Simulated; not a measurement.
# Sm2O2Cl2, PBE: a self-consistent calculation at fixed positions

Program: an electronic-structure code (development build), plane waves with its own PAW datasets. The cell is a slab in vacuum. It was generated, and needn't be a real material.

## Input

Lengths are in Å, energies in eV and positions fractional. Keys for the starting density, mixing and convergence are left out.

```yaml
crystal:
  lattice:
    - [5.651903, 0.0, 0.0]
    - [-3.007084, 7.357004, 0.0]
    - [0.0, 0.0, 19.43495526]
  symmetry: { detect: false, time_reversal: true }
  atoms:
    - { symbol: Sm, position: [0.749385, 0.080752, 0.52102759], spin: 5.0 }
    - { symbol: Sm, position: [0.119225, 0.788638, 0.46495604], spin: 5.0 }
    - { symbol: O, position: [0.385494, 0.844815, 0.55951801] }
    - { symbol: O, position: [0.903257, 0.856177, 0.56264371] }
    - { symbol: Cl, position: [0.521003, 0.632437, 0.43735629] }
    - { symbol: Cl, position: [0.329999, 0.249191, 0.54312892] }
kpoints:
  mp_grid: { grid: [4, 3, 1], shift: [0.0, 0.0, 0.0] }
magnetization:
  spin_polarized: true
scf:
  occupations: { method: fermi_dirac }
  lower_state_search: "off"
hamiltonian:
  pseudopotentials: { kind: paw }
  xc: pbe
efield:
  axis: 3
  dipole_correction: true
  amplitude: 0.149
basis:
  ecutwfc: 420
```

## Result

- Free energy: -19786.4100 eV per cell, -3297.7350 eV per atom (its zero depends on the PAW datasets)
- Energy extrapolated to zero smearing: -19786.1952 eV per cell
- Valence electrons: 58
- k-points at the start of the run: 7
- Spin: collinear
- Total spin moment of the cell: about 10.0 μB

Electrons near each atom are the smooth valence density's integral over a sphere (radii in Å: Sm 1.40, O 0.95, Cl 1.28). The spheres may overlap, only waves up to 11 Å⁻¹ are summed, and the values aren't ionic charges. The spin moments are the program's own, from other spheres that don't overlap.

| Atom | Electrons | Spin moment, μB |
|---|---|---|
| Sm 1 | 13.67 | 5.34 |
| Sm 2 | 13.71 | 5.36 |
| O 3 | 5.44 | -0.53 |
| O 4 | 5.37 | -0.72 |
| Cl 5 | 6.15 | -0.04 |
| Cl 6 | 6.13 | -0.06 |

Long-wave Fourier components of the smooth valence density, as the integral over the cell of the density times exp(-iG·r), in electrons:

| h k l | d, Å | Re | Im |
|---|---|---|---|
| 0 0 1 | 19.435 | -54.9 | 2.51 |
| 0 0 2 | 9.717 | 46.3 | -4.73 |
| 0 1 0 | 7.357 | 18.0 | 14.9 |
| 0 1 1 | 6.880 | -13.8 | -8.37 |
| 0 1 -1 | 6.880 | -21.1 | -18.8 |
| 0 0 3 | 6.478 | -34.3 | 6.37 |
| 0 1 2 | 5.866 | 9.17 | 0.66 |
| 0 1 -2 | 5.866 | 22.7 | 19.4 |
| 1 -1 0 | 5.319 | -2.44 | 0.68 |
| 1 0 0 | 5.232 | 0.66 | -1.02 |
| 1 -1 1 | 5.130 | 1.44 | -0.47 |
| 1 -1 -1 | 5.130 | 4.24 | -0.86 |
| 1 0 1 | 5.052 | -2.60 | 0.51 |
| 1 0 -1 | 5.052 | 0.64 | 1.00 |

This state isn't known to be the ground state. An open f shell has many self-consistent states, and a run often ends in a higher one.
